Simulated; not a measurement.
# Bi2F10, PBE: a self-consistent calculation at fixed positions

Program: an electronic-structure code (development build), plane waves with its own PAW datasets. The cell is strained, with displaced atoms. It was generated, and needn't be a real material.

## Input

Lengths are in Å, energies in eV and positions fractional. Keys for the starting density, mixing and convergence are left out.

```yaml
crystal:
  lattice:
    - [0.086117, 6.240414, 3.982867]
    - [3.268473, -3.201677, 2.181318]
    - [3.150732, 3.185865, -2.025893]
  atoms:
    - { symbol: Bi, position: [0.014288, 0.993515, 0.992604] }
    - { symbol: Bi, position: [0.502231, 0.494828, 0.475547] }
    - { symbol: F, position: [0.266518, 0.237175, 0.763105] }
    - { symbol: F, position: [0.737506, 0.776369, 0.249004] }
    - { symbol: F, position: [0.037387, 0.21401, 0.340852] }
    - { symbol: F, position: [0.526714, 0.705195, 0.855963] }
    - { symbol: F, position: [0.1334, 0.780676, 0.069697] }
    - { symbol: F, position: [0.628381, 0.247163, 0.563972] }
    - { symbol: F, position: [0.456361, 0.25271, 0.206251] }
    - { symbol: F, position: [0.940411, 0.716223, 0.653018] }
    - { symbol: F, position: [0.355498, 0.718902, 0.471826] }
    - { symbol: F, position: [0.861182, 0.246766, 0.9622] }
kpoints:
  mp_grid: { grid: [3, 4, 4], shift: [0.0, 0.5, 0.5] }
magnetization:
  spin_polarized: false
scf:
  occupations: { method: fermi_dirac }
  lower_state_search: "off"
hamiltonian:
  pseudopotentials: { kind: paw }
  xc: pbe
basis:
  ecutwfc: 420
```

## Result

- Free energy: -32866.0545 eV per cell, -2738.8379 eV per atom (its zero depends on the PAW datasets)
- Energy extrapolated to zero smearing: -32866.0545 eV per cell
- Valence electrons: 100
- k-points at the start of the run: 24
- Spin: not polarised

Electrons near each atom are the smooth valence density's integral over a sphere (radii in Å: Bi 1.40, F 0.96). The spheres may overlap, only waves up to 11 Å⁻¹ are summed, and the values aren't ionic charges.

| Atom | Electrons |
|---|---|
| Bi 1 | 13.82 |
| Bi 2 | 14.33 |
| F 3 | 6.80 |
| F 4 | 6.78 |
| F 5 | 6.74 |
| F 6 | 6.67 |
| F 7 | 6.86 |
| F 8 | 6.70 |
| F 9 | 6.92 |
| F 10 | 6.62 |
| F 11 | 6.81 |
| F 12 | 6.66 |

Long-wave Fourier components of the smooth valence density, as the integral over the cell of the density times exp(-iG·r), in electrons:

| h k l | d, Å | Re | Im |
|---|---|---|---|
| 1 0 0 | 6.755 | -1.54 | -0.93 |
| 0 1 0 | 4.828 | 0.00 | -0.47 |
| 0 0 1 | 4.622 | -0.97 | -2.11 |
| 1 -1 0 | 4.506 | 24.1 | -2.73 |
| 1 0 1 | 4.490 | 25.2 | -0.16 |
| 1 -1 1 | 3.797 | 2.53 | -2.30 |
| 1 1 0 | 3.527 | 21.0 | 0.07 |
| 0 1 -1 | 3.489 | 19.7 | 3.44 |
| 2 0 0 | 3.377 | 22.4 | 0.70 |
| 1 0 -1 | 3.374 | 19.1 | -0.95 |
| 2 0 1 | 3.224 | -4.50 | -4.07 |
| 0 1 1 | 3.207 | 16.4 | -1.17 |
| 2 -1 0 | 3.171 | -3.24 | -3.09 |
| 2 -1 1 | 3.155 | 14.9 | -1.30 |

This state isn't known to be the ground state.
